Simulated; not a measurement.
# V12Zr6, PBE: a self-consistent calculation at fixed positions

Program: an electronic-structure code (development build), plane waves with its own PAW datasets. The cell is a slab in vacuum. It was generated, and needn't be a real material.

## Input

Lengths are in Å, energies in eV and positions fractional. Keys for the starting density, mixing and convergence are left out.

```yaml
crystal:
  lattice:
    - [9.357153, 0.0, 0.0]
    - [1.556269, 5.036208, 0.0]
    - [0.0, 0.0, 18.193756]
  atoms:
    - { symbol: V, position: [0.684436, 0.80941, 0.09114] }
    - { symbol: V, position: [0.139698, 0.094579, 0.213291] }
    - { symbol: V, position: [0.598486, 0.371407, 0.344445] }
    - { symbol: V, position: [0.178816, 0.809151, 0.08497] }
    - { symbol: V, position: [0.647023, 0.101102, 0.208997] }
    - { symbol: V, position: [0.106396, 0.377355, 0.343723] }
    - { symbol: V, position: [0.684993, 0.334748, 0.087616] }
    - { symbol: V, position: [0.142018, 0.579043, 0.21121] }
    - { symbol: V, position: [0.59707, 0.877503, 0.340096] }
    - { symbol: V, position: [0.452562, 0.686877, 0.02823] }
    - { symbol: V, position: [0.92639, 0.931279, 0.15187] }
    - { symbol: V, position: [0.379304, 0.230521, 0.271298] }
    - { symbol: Zr, position: [0.37766, 0.20981, 0.105021] }
    - { symbol: Zr, position: [0.82265, 0.513362, 0.231668] }
    - { symbol: Zr, position: [0.292935, 0.774989, 0.358225] }
    - { symbol: Zr, position: [0.003549, 0.40025, 0.071756] }
    - { symbol: Zr, position: [0.467831, 0.693083, 0.195127] }
    - { symbol: Zr, position: [0.907514, 0.963825, 0.324785] }
kpoints:
  mp_grid: { grid: [2, 4, 1], shift: [0.0, 0.0, 0.0] }
magnetization:
  spin_polarized: false
scf:
  occupations: { method: fermi_dirac }
  lower_state_search: "off"
hamiltonian:
  pseudopotentials: { kind: paw }
  xc: pbe
basis:
  ecutwfc: 420
```

## Result

- Free energy: -60037.4589 eV per cell, -3335.4144 eV per atom (its zero depends on the PAW datasets)
- Energy extrapolated to zero smearing: -60036.8977 eV per cell
- Valence electrons: 228
- k-points at the start of the run: 6
- Spin: not polarised

Electrons near each atom are the smooth valence density's integral over a sphere (radii in Å: V 1.40, Zr 1.40). The spheres may overlap, only waves up to 11 Å⁻¹ are summed, and the values aren't ionic charges.

| Atom | Electrons |
|---|---|
| V 1 | 12.15 |
| V 2 | 12.14 |
| V 3 | 11.98 |
| V 4 | 12.04 |
| V 5 | 12.22 |
| V 6 | 11.87 |
| V 7 | 12.11 |
| V 8 | 12.23 |
| V 9 | 12.02 |
| V 10 | 11.93 |
| V 11 | 12.21 |
| V 12 | 12.16 |
| Zr 13 | 9.94 |
| Zr 14 | 9.94 |
| Zr 15 | 9.86 |
| Zr 16 | 9.89 |
| Zr 17 | 9.96 |
| Zr 18 | 9.88 |

Long-wave Fourier components of the smooth valence density, as its integral over the cell times exp(-iG·r), in electrons:

| h k l | d, Å | Re | Im |
|---|---|---|---|
| 0 0 1 | 18.194 | 51.6 | -170 |
| 0 0 2 | 9.097 | -53.7 | -38.3 |
| 1 0 0 | 8.940 | -13.1 | -2.46 |
| 1 0 1 | 8.024 | -3.62 | 7.52 |
| 1 0 -1 | 8.024 | -0.42 | -1.94 |
| 1 0 2 | 6.376 | -1.52 | -5.81 |
| 1 0 -2 | 6.376 | -12.3 | 10.1 |
| 0 0 3 | 6.065 | 15.7 | -20.0 |
| 1 1 0 | 5.075 | 3.59 | 3.27 |
| 0 1 0 | 5.036 | 3.23 | 5.47 |
| 1 0 3 | 5.019 | -11.6 | 1.75 |
| 1 0 -3 | 5.019 | -24.7 | -8.47 |
| 1 1 1 | 4.888 | 17.4 | -3.93 |
| 1 1 -1 | 4.888 | -2.74 | -9.10 |

This state isn't known to be the ground state.
